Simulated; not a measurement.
# GaHGeCa, a composed functional: a self-consistent calculation at fixed positions

Program: an electronic-structure code (development build), plane waves with its own PAW datasets. The cell is strained, with displaced atoms. It was generated, and needn't be a real material.

## Input

Lengths are in Å, energies in eV and positions fractional. Keys for the starting density, mixing and convergence are left out.

```yaml
crystal:
  lattice:
    - [2.12457, 3.729719, 0.027565]
    - [-2.114427, 3.723863, 0.073479]
    - [-0.053089, 0.067454, 4.865123]
  atoms:
    - { symbol: Ga, position: [0.661084, 0.683512, 0.563672] }
    - { symbol: H, position: [0.667967, 0.674881, 0.911034] }
    - { symbol: Ge, position: [0.31089, 0.349327, 0.457652] }
    - { symbol: Ca, position: [0.004825, 0.994096, 0.993327] }
kpoints:
  mp_grid: { grid: [5, 5, 4], shift: [0.0, 0.0, 0.5] }
magnetization:
  spin_polarized: false
scf:
  occupations: { method: fermi_dirac }
  lower_state_search: "off"
hamiltonian:
  pseudopotentials: { kind: paw }
  xc: { exchange: rpbe, correlation: vwn5 }
basis:
  ecutwfc: 420
```

## Result

- Free energy: -10020.9342 eV per cell, -2505.2335 eV per atom (its zero depends on the PAW datasets)
- Energy extrapolated to zero smearing: -10020.9324 eV per cell
- Valence electrons: 38
- k-points at the start of the run: 50
- Spin: not polarised

Electrons near each atom are the smooth valence density's integral over a sphere (radii in Å: Ga 1.40, H 0.66, Ge 1.40, Ca 1.40). The spheres may overlap, only waves up to 11 Å⁻¹ are summed, and the values aren't ionic charges.

| Atom | Electrons |
|---|---|
| Ga 1 | 12.29 |
| H 2 | 0.72 |
| Ge 3 | 13.12 |
| Ca 4 | 8.36 |

Long-wave Fourier components of the smooth valence density, as its integral over the cell times exp(-iG·r), in electrons:

| h k l | d, Å | Re | Im |
|---|---|---|---|
| 0 0 1 | 4.863 | -13.4 | 1.94 |
| 1 1 0 | 3.726 | -5.48 | 0.23 |
| 1 0 0 | 3.689 | -3.38 | -1.07 |
| 0 1 0 | 3.679 | -4.41 | 1.35 |
| 1 1 1 | 2.998 | 20.4 | -2.06 |
| 0 1 1 | 2.981 | 8.44 | 0.87 |
| 1 0 -1 | 2.947 | 18.8 | 2.81 |
| 1 0 1 | 2.932 | 7.34 | 1.08 |
| 1 1 -1 | 2.919 | 9.28 | -0.85 |
| 0 1 -1 | 2.889 | 19.4 | 0.56 |
| 0 0 2 | 2.431 | 17.7 | -0.54 |
| 2 1 0 | 2.146 | 19.4 | 0.99 |
| 1 2 0 | 2.140 | 19.3 | -1.63 |
| 1 -1 0 | 2.119 | 19.0 | 2.59 |

This state isn't known to be the ground state.
